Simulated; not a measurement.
# Mn2O6La2, r2SCAN: a self-consistent calculation at fixed positions

Program: an electronic-structure code (development build), plane waves with its own PAW datasets. The cell is a known structure type with other elements put in, at an estimated volume. It was generated, and needn't be a real material.

## Input

Lengths are in Å, energies in eV and positions fractional. Keys for the starting density, mixing and convergence are left out.

```yaml
crystal:
  lattice:
    - [3.98964874, 0.0, 0.0]
    - [0.0, 3.98964874, 0.0]
    - [0.0, 0.0, 7.97929748]
  atoms:
    - { symbol: Mn, position: [0.0, 0.0, 0.0], spin: 4.5 }
    - { symbol: Mn, position: [0.0, 0.0, 0.5], spin: 4.5 }
    - { symbol: O, position: [0.5, 0.0, 0.0] }
    - { symbol: O, position: [0.5, 0.0, 0.5] }
    - { symbol: O, position: [0.0, 0.5, 0.0] }
    - { symbol: O, position: [0.0, 0.5, 0.5] }
    - { symbol: O, position: [0.0, 0.0, 0.25] }
    - { symbol: O, position: [0.0, 0.0, 0.75] }
    - { symbol: La, position: [0.5, 0.5, 0.25] }
    - { symbol: La, position: [0.5, 0.5, 0.75] }
kpoints:
  mp_grid: { grid: [5, 5, 3], shift: [0.5, 0.5, 0.5] }
magnetization:
  spin_polarized: true
scf:
  occupations: { method: fermi_dirac }
hamiltonian:
  pseudopotentials: { kind: paw }
  xc: r2scan
basis:
  ecutwfc: 500
```

## Result

- Free energy: -23762.6630 eV per cell, -2376.2663 eV per atom (its zero depends on the PAW datasets)
- Energy extrapolated to zero smearing: -23762.6517 eV per cell
- Valence electrons: 88
- k-points at the start of the run: 12
- Spin: collinear
- Total spin moment of the cell: about 8.0 μB

Electrons near each atom are the smooth valence density's integral over a sphere (radii in Å: Mn 1.40, O 0.95, La 1.40). The spheres may overlap, only waves up to 11 Å⁻¹ are summed, and the values aren't ionic charges. The spin moments are the program's own, from other spheres that don't overlap.

| Atom | Electrons | Spin moment, μB |
|---|---|---|
| Mn 1 | 15.05 | 3.42 |
| Mn 2 | 15.05 | 3.42 |
| O 3 | 5.71 | 0.03 |
| O 4 | 5.71 | 0.03 |
| O 5 | 5.71 | 0.03 |
| O 6 | 5.71 | 0.03 |
| O 7 | 5.71 | 0.03 |
| O 8 | 5.71 | 0.03 |
| La 9 | 7.99 | 0.01 |
| La 10 | 7.99 | 0.01 |

Long-wave Fourier components of the smooth valence density, as its integral over the cell times exp(-iG·r), in electrons:

| h k l | d, Å | Re | Im |
|---|---|---|---|
| 0 0 2 | 3.990 | 22.3 | 0.00 |
| 0 1 0 | 3.990 | 22.3 | 0.00 |
| 1 0 0 | 3.990 | 22.3 | 0.00 |
| 0 1 2 | 2.821 | 18.1 | 0.00 |
| 0 1 -2 | 2.821 | 18.1 | 0.00 |
| 1 0 2 | 2.821 | 18.1 | 0.00 |
| 1 0 -2 | 2.821 | 18.1 | 0.00 |
| 1 1 0 | 2.821 | 18.1 | 0.00 |
| 1 -1 0 | 2.821 | 18.1 | 0.00 |
| 1 1 2 | 2.303 | -9.20 | 0.00 |
| 1 1 -2 | 2.303 | -9.20 | 0.00 |
| 1 -1 2 | 2.303 | -9.20 | 0.00 |
| 1 -1 -2 | 2.303 | -9.20 | 0.00 |
| 0 0 4 | 1.995 | 35.9 | 0.00 |

This state isn't known to be the ground state.
